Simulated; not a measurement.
# In2Br2, a composed functional: a self-consistent calculation at fixed positions

Program: an electronic-structure code (development build), plane waves with its own PAW datasets. The cell is strained, with displaced atoms. It was generated, and needn't be a real material.

## Input

Lengths are in Å, energies in eV and positions fractional. Keys for the starting density, mixing and convergence are left out.

```yaml
crystal:
  lattice:
    - [4.454197, -0.042295, 0.003411]
    - [2.285847, -6.262737, -0.051312]
    - [-0.003618, -0.04048, -4.687489]
  atoms:
    - { symbol: In, position: [0.383943, 0.226039, 0.789801] }
    - { symbol: In, position: [0.654479, 0.769057, 0.151553] }
    - { symbol: Br, position: [0.197597, 0.675116, 0.751881] }
    - { symbol: Br, position: [0.817598, 0.306779, 0.271049] }
kpoints:
  mp_grid: { grid: [4, 3, 4], shift: [0.5, 0.5, 0.5] }
magnetization:
  spin_polarized: false
scf:
  occupations: { method: fermi_dirac }
  lower_state_search: "off"
hamiltonian:
  pseudopotentials: { kind: paw }
  xc: { exchange: { b88: 0.34, rpbe: 0.66 }, correlation: lyp }
basis:
  ecutwfc: 420
```

## Result

- Free energy: -16798.4695 eV per cell, -4199.6174 eV per atom (its zero depends on the PAW datasets)
- Energy extrapolated to zero smearing: -16798.4695 eV per cell
- Valence electrons: 40
- k-points at the start of the run: 24
- Spin: not polarised

Electrons near each atom are the smooth valence density's integral over a sphere (radii in Å: In 1.40, Br 1.40). The spheres may overlap, only waves up to 11 Å⁻¹ are summed, and the values aren't ionic charges.

| Atom | Electrons |
|---|---|
| In 1 | 11.30 |
| In 2 | 11.31 |
| Br 3 | 6.11 |
| Br 4 | 6.08 |

Long-wave Fourier components of the smooth valence density, as the integral over the cell of the density times exp(-iG·r), in electrons:

| h k l | d, Å | Re | Im |
|---|---|---|---|
| 0 1 0 | 6.240 | -1.55 | -0.23 |
| 0 0 1 | 4.687 | 7.66 | 1.53 |
| 1 1 0 | 4.220 | -9.43 | 1.71 |
| 1 0 0 | 4.170 | -9.15 | 1.35 |
| 0 1 1 | 3.779 | 9.55 | 3.49 |
| 0 1 -1 | 3.717 | -7.24 | 3.43 |
| 1 1 1 | 3.143 | -18.0 | -0.74 |
| 1 1 -1 | 3.130 | 6.43 | -0.31 |
| 1 0 -1 | 3.127 | -20.3 | 4.33 |
| 0 2 0 | 3.120 | -19.1 | -0.95 |
| 1 0 1 | 3.104 | 11.8 | -0.28 |
| 1 2 0 | 3.069 | 0.91 | -0.98 |
| 1 -1 0 | 3.012 | 4.00 | -0.73 |
| 0 2 1 | 2.618 | 1.31 | -0.32 |

This state isn't known to be the ground state.
